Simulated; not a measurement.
# F6NaPb2Rh, PBE: a self-consistent calculation at fixed positions

Program: an electronic-structure code (development build), plane waves with its own PAW datasets. The cell is a known structure type with other elements put in, then strained and with its atoms displaced. It was generated, and needn't be a real material.

## Input

Lengths are in Å, energies in eV and positions fractional. Keys for the starting density, mixing and convergence are left out.

```yaml
crystal:
  lattice:
    - [-0.068582, 4.461234, 4.386713]
    - [4.197272, 0.05933, 4.258801]
    - [4.274327, 4.410378, -0.017725]
  atoms:
    - { symbol: F, position: [0.798408, 0.225215, 0.22511] }
    - { symbol: F, position: [0.237522, 0.760453, 0.220693] }
    - { symbol: F, position: [0.240431, 0.768813, 0.754525] }
    - { symbol: F, position: [0.764541, 0.239552, 0.783507] }
    - { symbol: F, position: [0.226696, 0.240865, 0.757514] }
    - { symbol: F, position: [0.764301, 0.7815, 0.222152] }
    - { symbol: Na, position: [0.504756, 0.491074, 0.477628] }
    - { symbol: Pb, position: [0.254839, 0.253952, 0.250493] }
    - { symbol: Pb, position: [0.752515, 0.747537, 0.756111] }
    - { symbol: Rh, position: [0.987839, 0.026503, 0.984258] }
kpoints:
  mp_grid: { grid: [4, 4, 4], shift: [0.5, 0.0, 0.0] }
magnetization:
  spin_polarized: false
scf:
  occupations: { method: methfessel_paxton, width: 0.0587 }
  lower_state_search: "off"
hamiltonian:
  pseudopotentials: { kind: paw }
  xc: pbe
basis:
  ecutwfc: 420
```

## Result

- Free energy: -36551.8119 eV per cell, -3655.1812 eV per atom (its zero depends on the PAW datasets)
- Energy extrapolated to zero smearing: -36551.8116 eV per cell
- Valence electrons: 96
- k-points at the start of the run: 32
- Spin: not polarised

Electrons near each atom are the smooth valence density's integral over a sphere (radii in Å: F 0.96, Na 1.40, Pb 1.40, Rh 1.40). The spheres may overlap, only waves up to 11 Å⁻¹ are summed, and the values aren't ionic charges.

| Atom | Electrons |
|---|---|
| F 1 | 6.73 |
| F 2 | 6.65 |
| F 3 | 6.66 |
| F 4 | 6.73 |
| F 5 | 6.69 |
| F 6 | 6.67 |
| Na 7 | 8.38 |
| Pb 8 | 11.71 |
| Pb 9 | 11.71 |
| Rh 10 | 16.80 |

Long-wave Fourier components of the smooth valence density, as its integral over the cell times exp(-iG·r), in electrons:

| h k l | d, Å | Re | Im |
|---|---|---|---|
| 1 0 0 | 5.101 | 11.0 | 1.02 |
| 0 0 1 | 5.024 | 11.7 | 0.41 |
| 1 1 1 | 4.992 | 11.6 | -1.22 |
| 0 1 0 | 4.903 | 9.75 | -2.75 |
| 1 0 1 | 4.405 | 13.7 | 4.69 |
| 1 1 0 | 4.329 | 13.8 | -1.30 |
| 0 1 1 | 4.268 | 13.7 | -0.17 |
| 2 1 1 | 3.127 | 22.4 | -1.29 |
| 1 0 -1 | 3.092 | 22.4 | 1.02 |
| 1 1 2 | 3.069 | 22.1 | 3.16 |
| 1 -1 0 | 3.061 | 21.9 | 4.37 |
| 0 1 -1 | 3.049 | 21.8 | -2.34 |
| 1 2 1 | 2.989 | 21.1 | -0.44 |
| 2 0 1 | 2.670 | 3.22 | 1.62 |

This state isn't known to be the ground state.
